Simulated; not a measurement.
# SmCuB3, r2SCAN: a self-consistent calculation at fixed positions

Program: an electronic-structure code (development build), plane waves with its own PAW datasets. The cell is a known structure type with other elements put in, at an estimated volume. It was generated, and needn't be a real material.

## Input

Lengths are in Å, energies in eV and positions fractional. Keys for the starting density, mixing and convergence are left out.

```yaml
crystal:
  lattice:
    - [0.0, 3.597193, 0.0]
    - [3.597193, 0.0, 0.0]
    - [1.798596, 1.798596, -4.581796]
  atoms:
    - { symbol: Sm, position: [0.1483, 0.1483, 0.7034] }
    - { symbol: Cu, position: [0.52047, 0.52047, 0.95906] }
    - { symbol: B, position: [0.89813, 0.39813, 0.20374] }
    - { symbol: B, position: [0.39813, 0.89813, 0.20374] }
    - { symbol: B, position: [0.74362, 0.74362, 0.51276] }
kpoints:
  mp_grid: { grid: [5, 5, 4], shift: [0.0, 0.0, 0.0] }
magnetization:
  spin_polarized: false
scf:
  occupations: { method: methfessel_paxton, width: 0.1029 }
hamiltonian:
  pseudopotentials: { kind: paw }
  xc: r2scan
basis:
  ecutwfc: 500
```

## Result

- Free energy: -15352.4015 eV per cell, -3070.4803 eV per atom (its zero depends on the PAW datasets)
- Energy extrapolated to zero smearing: -15352.4027 eV per cell
- Valence electrons: 44
- k-points at the start of the run: 33
- Spin: not polarised

Electrons near each atom are the smooth valence density's integral over a sphere (radii in Å: Sm 1.40, Cu 1.40, B 1.15). The spheres may overlap, only waves up to 11 Å⁻¹ are summed, and the values aren't ionic charges.

| Atom | Electrons |
|---|---|
| Sm 1 | 13.85 |
| Cu 2 | 19.42 |
| B 3 | 2.53 |
| B 4 | 2.53 |
| B 5 | 2.63 |

Long-wave Fourier components of the smooth valence density, as its integral over the cell times exp(-iG·r), in electrons:

| h k l | d, Å | Re | Im |
|---|---|---|---|
| 0 0 1 | 4.582 | 11.9 | 11.8 |
| 0 1 0 | 3.348 | -9.52 | -4.14 |
| 1 0 0 | 3.348 | -9.52 | -4.14 |
| 0 1 1 | 3.348 | -9.52 | 4.14 |
| 1 0 1 | 3.348 | -9.52 | 4.14 |
| 1 -1 0 | 2.544 | 19.5 | 0.00 |
| 1 1 1 | 2.544 | 19.5 | 0.00 |
| 0 1 2 | 2.328 | -17.6 | -1.82 |
| 0 1 -1 | 2.328 | -17.6 | 1.82 |
| 1 0 2 | 2.328 | -17.6 | -1.82 |
| 1 0 -1 | 2.328 | -17.6 | 1.82 |
| 0 0 2 | 2.291 | 5.38 | 1.74 |
| 1 1 0 | 2.224 | 9.06 | -10.2 |
| 1 1 2 | 2.224 | 9.06 | 10.2 |

This state isn't known to be the ground state.
